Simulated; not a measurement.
# Pb3Tb, PBEsol: a self-consistent calculation at fixed positions

Program: an electronic-structure code (development build), plane waves with its own PAW datasets. The cell matches entry 1538899 of the Crystallography Open Database, at 0.987 times its volume per atom.

## Input

Lengths are in Å, energies in eV and positions fractional. Keys for the starting density, mixing and convergence are left out.

```yaml
crystal:
  lattice:
    - [4.78914097, 0.0, 0.0]
    - [0.0, 4.78914097, 0.0]
    - [0.0, 0.0, 4.78914097]
  atoms:
    - { symbol: Pb, position: [0.0, 0.5, 0.5] }
    - { symbol: Pb, position: [0.5, 0.0, 0.5] }
    - { symbol: Pb, position: [0.5, 0.5, 0.0] }
    - { symbol: Tb, position: [0.0, 0.0, 0.0] }
kpoints:
  mp_grid: { grid: [4, 4, 4], shift: [0.0, 0.0, 0.0] }
magnetization:
  spin_polarized: false
scf:
  occupations: { method: fermi_dirac }
  lower_state_search: "off"
hamiltonian:
  pseudopotentials: { kind: paw }
  xc: pbesol
basis:
  ecutwfc: 420
```

## Result

- Free energy: -45098.8100 eV per cell, -11274.7025 eV per atom (its zero depends on the PAW datasets)
- Energy extrapolated to zero smearing: -45098.4023 eV per cell
- Valence electrons: 61
- k-points at the start of the run: 10
- Spin: not polarised

Electrons near each atom are the smooth valence density's integral over a sphere (radii in Å: Pb 1.40, Tb 1.40). The spheres may overlap, only waves up to 11 Å⁻¹ are summed, and the values aren't ionic charges.

| Atom | Electrons |
|---|---|
| Pb 1 | 12.07 |
| Pb 2 | 12.07 |
| Pb 3 | 12.07 |
| Tb 4 | 16.88 |

Long-wave Fourier components of the smooth valence density, as its integral over the cell times exp(-iG·r), in electrons:

| h k l | d, Å | Re | Im |
|---|---|---|---|
| 0 0 1 | 4.789 | 4.54 | 0.00 |
| 0 1 0 | 4.789 | 4.54 | 0.00 |
| 1 0 0 | 4.789 | 4.54 | 0.00 |
| 0 1 1 | 3.386 | 4.22 | 0.00 |
| 0 1 -1 | 3.386 | 4.22 | 0.00 |
| 1 0 1 | 3.386 | 4.22 | 0.00 |
| 1 0 -1 | 3.386 | 4.22 | 0.00 |
| 1 1 0 | 3.386 | 4.22 | 0.00 |
| 1 -1 0 | 3.386 | 4.22 | 0.00 |
| 1 1 1 | 2.765 | 31.3 | 0.00 |
| 1 1 -1 | 2.765 | 31.3 | 0.00 |
| 1 -1 1 | 2.765 | 31.3 | 0.00 |
| 1 -1 -1 | 2.765 | 31.3 | 0.00 |
| 0 0 2 | 2.395 | 26.5 | 0.00 |

This state isn't known to be the ground state.
